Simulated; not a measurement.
# S8PbMo6, r2SCAN: a self-consistent calculation at fixed positions

Program: an electronic-structure code (development build), plane waves with its own PAW datasets. The cell is disordered. It was generated, and needn't be a real material.

## Input

Lengths are in Å, energies in eV and positions fractional. Keys for the starting density, mixing and convergence are left out.

```yaml
crystal:
  lattice:
    - [7.072283, -0.263891, 0.692414]
    - [0.772778, 5.954329, -0.426271]
    - [-0.468934, 0.270439, 7.22846]
  atoms:
    - { symbol: S, position: [0.134532, 0.683697, 0.868275] }
    - { symbol: S, position: [0.298499, 0.115369, 0.845975] }
    - { symbol: S, position: [0.831622, 0.457736, 0.3811] }
    - { symbol: S, position: [0.695262, 0.638683, 0.940811] }
    - { symbol: S, position: [0.706947, 0.987074, 0.828617] }
    - { symbol: S, position: [0.550853, 0.343827, 0.780262] }
    - { symbol: S, position: [0.356461, 0.224359, 0.506788] }
    - { symbol: S, position: [0.880325, 0.684907, 0.652922] }
    - { symbol: Pb, position: [0.451263, 0.746834, 0.671142] }
    - { symbol: Mo, position: [0.946814, 0.301218, 0.844087] }
    - { symbol: Mo, position: [0.726548, 0.048255, 0.469993] }
    - { symbol: Mo, position: [0.532613, 0.178631, 0.131145] }
    - { symbol: Mo, position: [0.16019, 0.448304, 0.184039] }
    - { symbol: Mo, position: [0.133844, 0.883043, 0.423637] }
    - { symbol: Mo, position: [0.514697, 0.691275, 0.265159] }
kpoints:
  mp_grid: { grid: [3, 3, 3], shift: [0.5, 0.5, 0.5] }
magnetization:
  spin_polarized: false
scf:
  occupations: { method: gaussian, width: 0.0142 }
  lower_state_search: "off"
hamiltonian:
  pseudopotentials: { kind: paw }
  xc: r2scan
basis:
  ecutwfc: 500
```

## Result

- Free energy: -48956.3075 eV per cell, -3263.7538 eV per atom (its zero depends on the PAW datasets)
- Energy extrapolated to zero smearing: -48956.3067 eV per cell
- Valence electrons: 146
- k-points at the start of the run: 14
- Spin: not polarised

Electrons near each atom are the smooth valence density's integral over a sphere (radii in Å: S 1.32, Pb 1.40, Mo 1.40). The spheres may overlap, only waves up to 11 Å⁻¹ are summed, and the values aren't ionic charges.

| Atom | Electrons |
|---|---|
| S 1 | 5.24 |
| S 2 | 5.33 |
| S 3 | 5.21 |
| S 4 | 5.46 |
| S 5 | 5.59 |
| S 6 | 5.44 |
| S 7 | 5.20 |
| S 8 | 5.41 |
| Pb 9 | 12.16 |
| Mo 10 | 12.24 |
| Mo 11 | 12.29 |
| Mo 12 | 12.22 |
| Mo 13 | 12.14 |
| Mo 14 | 12.18 |
| Mo 15 | 12.23 |

Long-wave Fourier components of the smooth valence density, as the integral over the cell of the density times exp(-iG·r), in electrons:

| h k l | d, Å | Re | Im |
|---|---|---|---|
| 0 0 1 | 7.238 | -7.11 | 0.52 |
| 1 0 0 | 7.082 | -14.4 | 3.09 |
| 0 1 0 | 5.992 | 0.60 | 1.20 |
| 1 0 1 | 5.153 | -8.41 | 4.69 |
| 1 0 -1 | 4.975 | 7.72 | -8.22 |
| 1 1 0 | 4.780 | -2.94 | -0.07 |
| 0 1 -1 | 4.721 | -15.9 | -20.6 |
| 0 1 1 | 4.517 | -16.7 | -11.8 |
| 1 -1 0 | 4.393 | -14.7 | 12.0 |
| 1 1 -1 | 4.011 | -24.8 | -0.89 |
| 1 1 1 | 3.967 | -1.14 | 1.63 |
| 1 -1 1 | 3.850 | -2.92 | 0.26 |
| 1 -1 -1 | 3.667 | -2.54 | 2.36 |
| 0 0 2 | 3.619 | -11.7 | 10.4 |

This state isn't known to be the ground state.
